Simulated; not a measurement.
# Cs2O4N8C2, PBE: a self-consistent calculation at fixed positions

Program: an electronic-structure code (development build), plane waves with its own PAW datasets. The cell is disordered. It was generated, and needn't be a real material.

## Input

Lengths are in Å, energies in eV and positions fractional. Keys for the starting density, mixing and convergence are left out.

```yaml
crystal:
  lattice:
    - [5.95824, 0.016218, 0.657401]
    - [-0.38435, 6.823211, -1.043725]
    - [-0.028158, 0.969279, 6.458504]
  atoms:
    - { symbol: Cs, position: [0.817995, 0.529525, 0.557374] }
    - { symbol: Cs, position: [0.252859, 0.892398, 0.093575] }
    - { symbol: O, position: [0.68484, 0.381036, 0.012728] }
    - { symbol: O, position: [0.269509, 0.413007, 0.70956] }
    - { symbol: O, position: [0.461757, 0.013548, 0.517102] }
    - { symbol: O, position: [0.810308, 0.982337, 0.605665] }
    - { symbol: "N", position: [0.094408, 0.146268, 0.562222] }
    - { symbol: "N", position: [0.810253, 0.063638, 0.953401] }
    - { symbol: "N", position: [0.910398, 0.146827, 0.326747] }
    - { symbol: "N", position: [0.621561, 0.194608, 0.233408] }
    - { symbol: "N", position: [0.978504, 0.48372, 0.074319] }
    - { symbol: "N", position: [0.171222, 0.88146, 0.624508] }
    - { symbol: "N", position: [0.435839, 0.506927, 0.930212] }
    - { symbol: "N", position: [0.733647, 0.906694, 0.257718] }
    - { symbol: C, position: [0.304986, 0.296533, 0.344607] }
    - { symbol: C, position: [0.337725, 0.660363, 0.501757] }
kpoints:
  mp_grid: { grid: [3, 3, 3], shift: [0.0, 0.5, 0.5] }
magnetization:
  spin_polarized: false
scf:
  occupations: { method: fermi_dirac }
  lower_state_search: "off"
hamiltonian:
  pseudopotentials: { kind: paw }
  xc: pbe
basis:
  ecutwfc: 420
```

## Result

- Free energy: -17130.0373 eV per cell, -1070.6273 eV per atom (its zero depends on the PAW datasets)
- Energy extrapolated to zero smearing: -17129.7849 eV per cell
- Valence electrons: 90
- k-points at the start of the run: 14
- Spin: not polarised

Electrons near each atom are the smooth valence density's integral over a sphere (radii in Å: Cs 1.40, O 0.95, N 1.02, C 1.06). The spheres may overlap, only waves up to 11 Å⁻¹ are summed, and the values aren't ionic charges.

| Atom | Electrons |
|---|---|
| Cs 1 | 6.70 |
| Cs 2 | 6.71 |
| O 3 | 5.24 |
| O 4 | 5.23 |
| O 5 | 5.20 |
| O 6 | 5.20 |
| N 7 | 4.22 |
| N 8 | 4.06 |
| N 9 | 4.23 |
| N 10 | 4.21 |
| N 11 | 4.12 |
| N 12 | 4.24 |
| N 13 | 4.16 |
| N 14 | 4.15 |
| C 15 | 2.92 |
| C 16 | 2.95 |

Long-wave Fourier components of the smooth valence density, as its integral over the cell times exp(-iG·r), in electrons:

| h k l | d, Å | Re | Im |
|---|---|---|---|
| 0 1 0 | 6.897 | 7.32 | -9.27 |
| 0 0 1 | 6.495 | -8.56 | -1.97 |
| 1 0 0 | 5.947 | 1.36 | 3.22 |
| 0 1 1 | 4.739 | -14.4 | -8.21 |
| 0 1 -1 | 4.717 | -6.87 | 4.94 |
| 1 -1 0 | 4.667 | -3.19 | 4.24 |
| 1 0 1 | 4.634 | 4.48 | 6.64 |
| 1 1 0 | 4.357 | 8.96 | 3.63 |
| 1 0 -1 | 4.174 | -10.3 | 3.44 |
| 1 -1 1 | 3.940 | -6.72 | 4.14 |
| 1 1 1 | 3.760 | 9.05 | 3.24 |
| 1 -1 -1 | 3.655 | -2.84 | -11.8 |
| 1 1 -1 | 3.492 | 10.6 | -0.20 |
| 0 2 0 | 3.448 | 19.4 | 6.19 |

This state isn't known to be the ground state.
